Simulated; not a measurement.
# Tl2Gd4, PBE +U: a self-consistent calculation at fixed positions

Program: an electronic-structure code (development build), plane waves with its own PAW datasets. The cell matches entry 1522647 of the Crystallography Open Database, at 1.001 times its volume per atom.

## Input

Lengths are in Å, energies in eV and positions fractional. Keys for the starting density, mixing and convergence are left out.

```yaml
crystal:
  lattice:
    - [5.40143634, 0.0, 0.0]
    - [-2.70071817, 4.67777993, 0.0]
    - [0.0, 0.0, 6.73803922]
  atoms:
    - { symbol: Tl, position: [0.3333, 0.6667, 0.25] }
    - { symbol: Tl, position: [0.6666, 0.3333, 0.75] }
    - { symbol: Gd, position: [0.3333, 0.6667, 0.75], spin: 7.0 }
    - { symbol: Gd, position: [0.6666, 0.3333, 0.25], spin: 7.0 }
    - { symbol: Gd, position: [0.0, 0.0, 0.0], spin: 7.0 }
    - { symbol: Gd, position: [0.0, 0.0, 0.5], spin: 7.0 }
kpoints:
  mp_grid: { grid: [4, 4, 3], shift: [0.0, 0.0, 0.0] }
magnetization:
  spin_polarized: true
scf:
  occupations: { method: tetrahedron }
hamiltonian:
  pseudopotentials: { kind: paw }
  xc: pbe
  hubbard:
    projectors: all-electron-ortho-atomic
    sites: [{ species: Gd, l: f, u_eff: 4.86 }]
basis:
  ecutwfc: 420
```

## Result

- Free energy: -60218.4662 eV per cell, -10036.4110 eV per atom (its zero depends on the PAW datasets)
- Valence electrons: 98
- k-points at the start of the run: 14
- Spin: collinear
- Total spin moment of the cell: about 30.4 μB

Electrons near each atom are the smooth valence density's integral over a sphere (radii in Å: Tl 1.40, Gd 1.40). The spheres may overlap, only waves up to 11 Å⁻¹ are summed, and the values aren't ionic charges. The spin moments are the program's own, from other spheres that don't overlap.

| Atom | Electrons | Spin moment, μB |
|---|---|---|
| Tl 1 | 11.45 | -0.05 |
| Tl 2 | 11.45 | -0.05 |
| Gd 3 | 15.71 | 7.23 |
| Gd 4 | 15.71 | 7.23 |
| Gd 5 | 15.72 | 7.47 |
| Gd 6 | 15.72 | 7.47 |

Long-wave Fourier components of the smooth valence density, as its integral over the cell times exp(-iG·r), in electrons:

| h k l | d, Å | Re | Im |
|---|---|---|---|
| 1 0 0 | 4.678 | 3.97 | -0.01 |
| 1 -1 0 | 4.678 | 3.97 | -0.01 |
| 0 1 0 | 4.678 | 3.98 | 0.00 |
| 1 0 1 | 3.843 | 6.43 | 0.00 |
| 1 0 -1 | 3.843 | -6.43 | 0.00 |
| 1 -1 1 | 3.843 | -6.43 | 0.00 |
| 1 -1 -1 | 3.843 | 6.43 | 0.00 |
| 0 1 1 | 3.843 | -6.43 | 0.00 |
| 0 1 -1 | 3.843 | 6.43 | 0.00 |
| 0 0 2 | 3.369 | -15.6 | 0.00 |
| 1 0 2 | 2.734 | 34.6 | 0.00 |
| 1 0 -2 | 2.734 | 34.6 | 0.00 |
| 1 -1 2 | 2.734 | 34.6 | 0.00 |
| 1 -1 -2 | 2.734 | 34.6 | 0.00 |

This state isn't known to be the ground state.
